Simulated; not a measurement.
# Pt4C2, r2SCAN: a self-consistent calculation at fixed positions

Program: an electronic-structure code (development build), plane waves with its own PAW datasets. The cell is a known structure type with other elements put in, at an estimated volume. It was generated, and needn't be a real material.

## Input

Lengths are in Å, energies in eV and positions fractional. Keys for the starting density, mixing and convergence are left out.

```yaml
crystal:
  lattice:
    - [3.137122, 0.0, 0.0]
    - [0.0, 4.815221, 0.0]
    - [0.0, 0.0, 4.733135]
  atoms:
    - { symbol: Pt, position: [0.0, 0.347, 0.258] }
    - { symbol: Pt, position: [0.5, 0.153, 0.758] }
    - { symbol: Pt, position: [0.0, 0.653, 0.742] }
    - { symbol: Pt, position: [0.5, 0.847, 0.242] }
    - { symbol: C, position: [0.0, 0.0, 0.0] }
    - { symbol: C, position: [0.5, 0.5, 0.5] }
kpoints:
  mp_grid: { grid: [6, 4, 4], shift: [0.0, 0.0, 0.0] }
magnetization:
  spin_polarized: false
scf:
  occupations: { method: gaussian, width: 0.0571 }
  lower_state_search: "off"
hamiltonian:
  pseudopotentials: { kind: paw }
  xc: r2scan
basis:
  ecutwfc: 500
```

## Result

- Free energy: -50645.6732 eV per cell, -8440.9455 eV per atom (its zero depends on the PAW datasets)
- Energy extrapolated to zero smearing: -50645.6721 eV per cell
- Valence electrons: 80
- k-points at the start of the run: 36
- Spin: not polarised

Electrons near each atom are the smooth valence density's integral over a sphere (radii in Å: Pt 1.40, C 1.06). The spheres may overlap, only waves up to 11 Å⁻¹ are summed, and the values aren't ionic charges.

| Atom | Electrons |
|---|---|
| Pt 1 | 17.44 |
| Pt 2 | 17.44 |
| Pt 3 | 17.44 |
| Pt 4 | 17.44 |
| C 5 | 4.18 |
| C 6 | 4.18 |

Long-wave Fourier components of the smooth valence density, as its integral over the cell times exp(-iG·r), in electrons:

| h k l | d, Å | Re | Im |
|---|---|---|---|
| 0 1 1 | 3.376 | 6.33 | 0.00 |
| 0 1 -1 | 3.376 | 6.33 | 0.00 |
| 1 1 0 | 2.628 | -17.8 | 0.00 |
| 1 -1 0 | 2.628 | -17.8 | 0.00 |
| 1 0 1 | 2.615 | 1.97 | 0.00 |
| 1 0 -1 | 2.615 | 1.97 | 0.00 |
| 0 2 0 | 2.408 | -8.27 | 0.00 |
| 0 0 2 | 2.367 | -29.7 | 0.00 |
| 1 1 1 | 2.298 | -26.2 | 0.00 |
| 1 1 -1 | 2.298 | 26.2 | 0.00 |
| 1 -1 1 | 2.298 | 26.2 | 0.00 |
| 1 -1 -1 | 2.298 | -26.2 | 0.00 |
| 0 2 1 | 2.146 | 27.0 | 0.00 |
| 0 2 -1 | 2.146 | -27.0 | 0.00 |

This state isn't known to be the ground state.
